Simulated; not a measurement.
# Mo, a composed functional: a self-consistent calculation at fixed positions

Program: an electronic-structure code (development build), plane waves with its own PAW datasets. The cell matches entry 9008543 of the Crystallography Open Database, at 1.022 times its volume per atom.

## Input

Lengths are in Å, energies in eV and positions fractional. Keys for the starting density, mixing and convergence are left out.

```yaml
crystal:
  lattice:
    - [-1.58498781, 1.58498781, 1.58498781]
    - [1.58498781, -1.58498781, 1.58498781]
    - [1.58498781, 1.58498781, -1.58498781]
  atoms:
    - { symbol: Mo, position: [0.0, 0.0, 0.0] }
kpoints:
  mp_grid: { grid: [8, 8, 8], shift: [0.5, 0.5, 0.5] }
magnetization:
  spin_polarized: false
scf:
  occupations: { method: fermi_dirac }
  lower_state_search: "off"
hamiltonian:
  pseudopotentials: { kind: paw }
  xc: { exchange: r2scan, correlation: pbesol }
basis:
  ecutwfc: 500
```

## Result

- Free energy: -4974.7388 eV per cell, -4974.7388 eV per atom (its zero depends on the PAW datasets)
- Energy extrapolated to zero smearing: -4974.7259 eV per cell
- Valence electrons: 14
- k-points at the start of the run: 26
- Spin: not polarised

Electrons near each atom are the smooth valence density's integral over a sphere (radii in Å: Mo 1.40). The spheres may overlap, only waves up to 11 Å⁻¹ are summed, and the values aren't ionic charges.

| Atom | Electrons |
|---|---|
| Mo 1 | 12.80 |

Long-wave Fourier components of the smooth valence density, as its integral over the cell times exp(-iG·r), in electrons:

| h k l | d, Å | Re | Im |
|---|---|---|---|
| 0 1 -1 | 2.241 | 5.23 | 0.00 |
| 1 0 0 | 2.241 | 5.23 | 0.00 |
| 0 0 1 | 2.241 | 5.23 | 0.00 |
| 0 1 0 | 2.241 | 5.23 | 0.00 |
| 1 0 -1 | 2.241 | 5.23 | 0.00 |
| 1 -1 0 | 2.241 | 5.23 | 0.00 |
| 1 1 -1 | 1.585 | 2.53 | 0.00 |
| 1 -1 1 | 1.585 | 2.53 | 0.00 |
| 1 -1 -1 | 1.585 | 2.53 | 0.00 |
| 0 1 1 | 1.294 | 1.32 | 0.00 |
| 0 1 -2 | 1.294 | 1.32 | 0.00 |
| 0 2 -1 | 1.294 | 1.32 | 0.00 |
| 1 0 1 | 1.294 | 1.32 | 0.00 |
| 1 0 -2 | 1.294 | 1.32 | 0.00 |

This state isn't known to be the ground state.
